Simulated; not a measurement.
# Nd2P4Ni4, PBE: a self-consistent calculation at fixed positions

Program: an electronic-structure code (development build), plane waves with its own PAW datasets. The cell is a slab in vacuum. It was generated, and needn't be a real material.

## Input

Lengths are in Å, energies in eV and positions fractional. Keys for the starting density, mixing and convergence are left out.

```yaml
crystal:
  lattice:
    - [3.881853, 0.0, 0.0]
    - [0.030995, -3.9316, 0.0]
    - [0.0, 0.0, 17.118466]
  atoms:
    - { symbol: Nd, position: [0.451086, 0.482618, 0.237027], spin: 3.0 }
    - { symbol: Nd, position: [0.932527, 0.036001, 0.502261], spin: -3.0 }
    - { symbol: P, position: [0.427591, 0.449727, 0.031772] }
    - { symbol: P, position: [0.949839, 0.993193, 0.298728] }
    - { symbol: P, position: [0.93652, 0.989839, 0.171376] }
    - { symbol: P, position: [0.440835, 0.513596, 0.429536] }
    - { symbol: Ni, position: [0.446607, 0.962636, 0.099874], spin: 2.0 }
    - { symbol: Ni, position: [0.96916, 0.51353, 0.370471], spin: -2.0 }
    - { symbol: Ni, position: [0.9436, 0.453318, 0.103974], spin: 2.0 }
    - { symbol: Ni, position: [0.441143, 0.998612, 0.366424], spin: -2.0 }
kpoints:
  mp_grid: { grid: [5, 5, 1], shift: [0.5, 0.0, 0.0] }
magnetization:
  spin_polarized: true
scf:
  occupations: { method: fermi_dirac, width: 0.0427 }
hamiltonian:
  pseudopotentials: { kind: paw }
  xc: pbe
basis:
  ecutwfc: 420
```

## Result

- Free energy: -41050.3610 eV per cell, -4105.0361 eV per atom (its zero depends on the PAW datasets)
- Energy extrapolated to zero smearing: -41050.3258 eV per cell
- Valence electrons: 120
- k-points at the start of the run: 13
- Spin: collinear
- Total spin moment of the cell: about -0.3 μB

Electrons near each atom are the smooth valence density's integral over a sphere (radii in Å: Nd 1.40, P 1.39, Ni 1.38). The spheres may overlap, only waves up to 11 Å⁻¹ are summed, and the values aren't ionic charges. The spin moments are the program's own, from other spheres that don't overlap.

| Atom | Electrons | Spin moment, μB |
|---|---|---|
| Nd 1 | 11.74 | 3.09 |
| Nd 2 | 11.63 | -3.41 |
| P 3 | 4.55 | 0.02 |
| P 4 | 5.19 | -0.01 |
| P 5 | 5.19 | -0.01 |
| P 6 | 5.17 | 0.02 |
| Ni 7 | 17.97 | 0.07 |
| Ni 8 | 18.32 | 0.02 |
| Ni 9 | 18.03 | 0.04 |
| Ni 10 | 18.29 | 0.01 |

Long-wave Fourier components of the smooth valence density, as its integral over the cell times exp(-iG·r), in electrons:

| h k l | d, Å | Re | Im |
|---|---|---|---|
| 0 0 1 | 17.119 | -6.79 | -72.8 |
| 0 0 2 | 8.559 | 8.10 | -0.27 |
| 0 0 3 | 5.706 | 2.41 | -43.4 |
| 0 0 4 | 4.280 | -36.8 | -18.6 |
| 0 1 0 | 3.932 | 0.09 | -2.66 |
| 1 0 0 | 3.882 | 0.26 | -1.69 |
| 0 1 1 | 3.832 | -8.10 | 4.43 |
| 0 1 -1 | 3.832 | -7.50 | -5.90 |
| 1 0 1 | 3.786 | -12.2 | 2.72 |
| 1 0 -1 | 3.786 | -5.72 | -6.43 |
| 0 1 2 | 3.573 | 5.86 | -2.24 |
| 0 1 -2 | 3.573 | 11.5 | -1.34 |
| 1 0 2 | 3.535 | 11.2 | 3.56 |
| 1 0 -2 | 3.535 | 5.09 | 2.89 |

This state isn't known to be the ground state. An open f shell has many self-consistent states, and a run often ends in a higher one.
